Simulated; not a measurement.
# Fe2La2O4, r2SCAN +U: a self-consistent calculation at fixed positions

Program: an electronic-structure code (development build), plane waves with its own PAW datasets. The cell is a known structure type with other elements put in, at an estimated volume. It was generated, and needn't be a real material.

## Input

Lengths are in Å, energies in eV and positions fractional. Keys for the starting density, mixing and convergence are left out.

```yaml
crystal:
  lattice:
    - [3.78641905, 0.0, 0.0]
    - [-1.89320903, 3.27913766, 0.0]
    - [0.0, -4.37217624, 11.27028178]
  atoms:
    - { symbol: Fe, position: [0.0, 0.0, 0.0] }
    - { symbol: Fe, position: [0.0, 0.0, 0.5] }
    - { symbol: La, position: [0.5, 0.0, 0.25] }
    - { symbol: La, position: [0.5, 0.0, 0.75] }
    - { symbol: O, position: [0.108, 0.216, 0.162] }
    - { symbol: O, position: [0.108, 0.216, 0.662] }
    - { symbol: O, position: [0.892, 0.784, 0.338] }
    - { symbol: O, position: [0.892, 0.784, 0.838] }
kpoints:
  mp_grid: { grid: [6, 6, 2], shift: [0.0, 0.5, 0.5] }
magnetization:
  spin_polarized: true
scf:
  occupations: { method: methfessel_paxton, width: 0.2744 }
hamiltonian:
  pseudopotentials: { kind: paw }
  xc: r2scan
  hubbard:
    projectors: all-electron-ortho-atomic
    sites: [{ species: Fe, l: d, u: 6.2, j: 0.4 }]
basis:
  ecutwfc: 500
```

## Result

- Free energy: -23781.5339 eV per cell, -2972.6917 eV per atom (its zero depends on the PAW datasets)
- Energy extrapolated to zero smearing: -23781.5346 eV per cell
- Valence electrons: 78
- k-points at the start of the run: 21
- Spin: collinear
- Total spin moment of the cell: about 6.0 μB

Electrons near each atom are the smooth valence density's integral over a sphere (radii in Å: Fe 1.40, La 1.40, O 0.95). The spheres may overlap, only waves up to 11 Å⁻¹ are summed, and the values aren't ionic charges. The spin moments are the program's own, from other spheres that don't overlap.

| Atom | Electrons | Spin moment, μB |
|---|---|---|
| Fe 1 | 15.92 | 2.67 |
| Fe 2 | 15.92 | 2.67 |
| La 3 | 8.29 | 0.00 |
| La 4 | 8.29 | 0.00 |
| O 5 | 5.80 | 0.00 |
| O 6 | 5.80 | 0.00 |
| O 7 | 5.80 | 0.00 |
| O 8 | 5.80 | 0.00 |

Long-wave Fourier components of the smooth valence density, as its integral over the cell times exp(-iG·r), in electrons:

| h k l | d, Å | Re | Im |
|---|---|---|---|
| 0 0 2 | 5.635 | 2.71 | 0.00 |
| 0 1 -2 | 3.219 | 29.3 | 0.00 |
| 1 0 0 | 3.219 | 29.4 | 0.00 |
| 1 -1 0 | 3.219 | 29.4 | 0.00 |
| 0 1 0 | 3.057 | 35.2 | 0.00 |
| 1 -1 2 | 3.057 | 35.2 | 0.00 |
| 1 0 -2 | 3.057 | 35.2 | 0.00 |
| 0 0 4 | 2.818 | 19.2 | 0.00 |
| 1 0 2 | 2.591 | 12.1 | 0.00 |
| 1 -1 -2 | 2.591 | 12.1 | 0.00 |
| 0 1 -4 | 2.591 | 12.0 | 0.00 |
| 0 1 2 | 2.354 | 0.03 | 0.00 |
| 1 0 -4 | 2.354 | 0.02 | 0.00 |
| 1 -1 4 | 2.354 | 0.02 | 0.00 |

This state isn't known to be the ground state.
